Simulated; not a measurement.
# Cs2HgCl4, r2SCAN: a self-consistent calculation at fixed positions

Program: an electronic-structure code (development build), plane waves with its own PAW datasets. The cell is a known structure type with other elements put in, at an estimated volume. It was generated, and needn't be a real material.

## Input

Lengths are in Å, energies in eV and positions fractional. Keys for the starting density, mixing and convergence are left out.

```yaml
crystal:
  lattice:
    - [0.0, 5.303852, 0.0]
    - [5.303852, 0.0, 0.0]
    - [2.651926, 2.651926, -8.510363]
  atoms:
    - { symbol: Cs, position: [0.357, 0.357, 0.286] }
    - { symbol: Cs, position: [0.643, 0.643, 0.714] }
    - { symbol: Hg, position: [0.0, 0.0, 0.0] }
    - { symbol: Cl, position: [0.149, 0.149, 0.702] }
    - { symbol: Cl, position: [0.851, 0.851, 0.298] }
    - { symbol: Cl, position: [0.5, 0.0, 0.0] }
    - { symbol: Cl, position: [0.0, 0.5, 0.0] }
kpoints:
  mp_grid: { grid: [4, 4, 2], shift: [0.0, 0.0, 0.5] }
magnetization:
  spin_polarized: false
scf:
  occupations: { method: fermi_dirac }
  lower_state_search: "off"
hamiltonian:
  pseudopotentials: { kind: paw }
  xc: r2scan
basis:
  ecutwfc: 500
```

## Result

- Free energy: -29545.4433 eV per cell, -4220.7776 eV per atom (its zero depends on the PAW datasets)
- Energy extrapolated to zero smearing: -29545.4433 eV per cell
- Valence electrons: 66
- k-points at the start of the run: 10
- Spin: not polarised

Electrons near each atom are the smooth valence density's integral over a sphere (radii in Å: Cs 1.40, Hg 1.40, Cl 1.28). The spheres may overlap, only waves up to 11 Å⁻¹ are summed, and the values aren't ionic charges.

| Atom | Electrons |
|---|---|
| Cs 1 | 6.68 |
| Cs 2 | 6.68 |
| Hg 3 | 18.49 |
| Cl 4 | 6.22 |
| Cl 5 | 6.22 |
| Cl 6 | 6.24 |
| Cl 7 | 6.24 |

Long-wave Fourier components of the smooth valence density, as its integral over the cell times exp(-iG·r), in electrons:

| h k l | d, Å | Re | Im |
|---|---|---|---|
| 0 0 1 | 8.510 | 24.4 | 0.00 |
| 0 1 0 | 5.064 | 15.9 | 0.00 |
| 0 1 1 | 5.064 | 15.9 | 0.00 |
| 1 0 0 | 5.064 | 15.9 | 0.00 |
| 1 0 1 | 5.064 | 15.9 | 0.00 |
| 0 0 2 | 4.255 | 8.12 | 0.00 |
| 0 1 2 | 3.874 | 13.9 | 0.00 |
| 0 1 -1 | 3.874 | 13.9 | 0.00 |
| 1 0 2 | 3.874 | 13.9 | 0.00 |
| 1 0 -1 | 3.874 | 13.9 | 0.00 |
| 1 1 1 | 3.750 | 23.1 | 0.00 |
| 1 -1 0 | 3.750 | 23.1 | 0.00 |
| 1 1 0 | 3.432 | 1.10 | 0.00 |
| 1 1 2 | 3.432 | 1.10 | 0.00 |

This state isn't known to be the ground state.
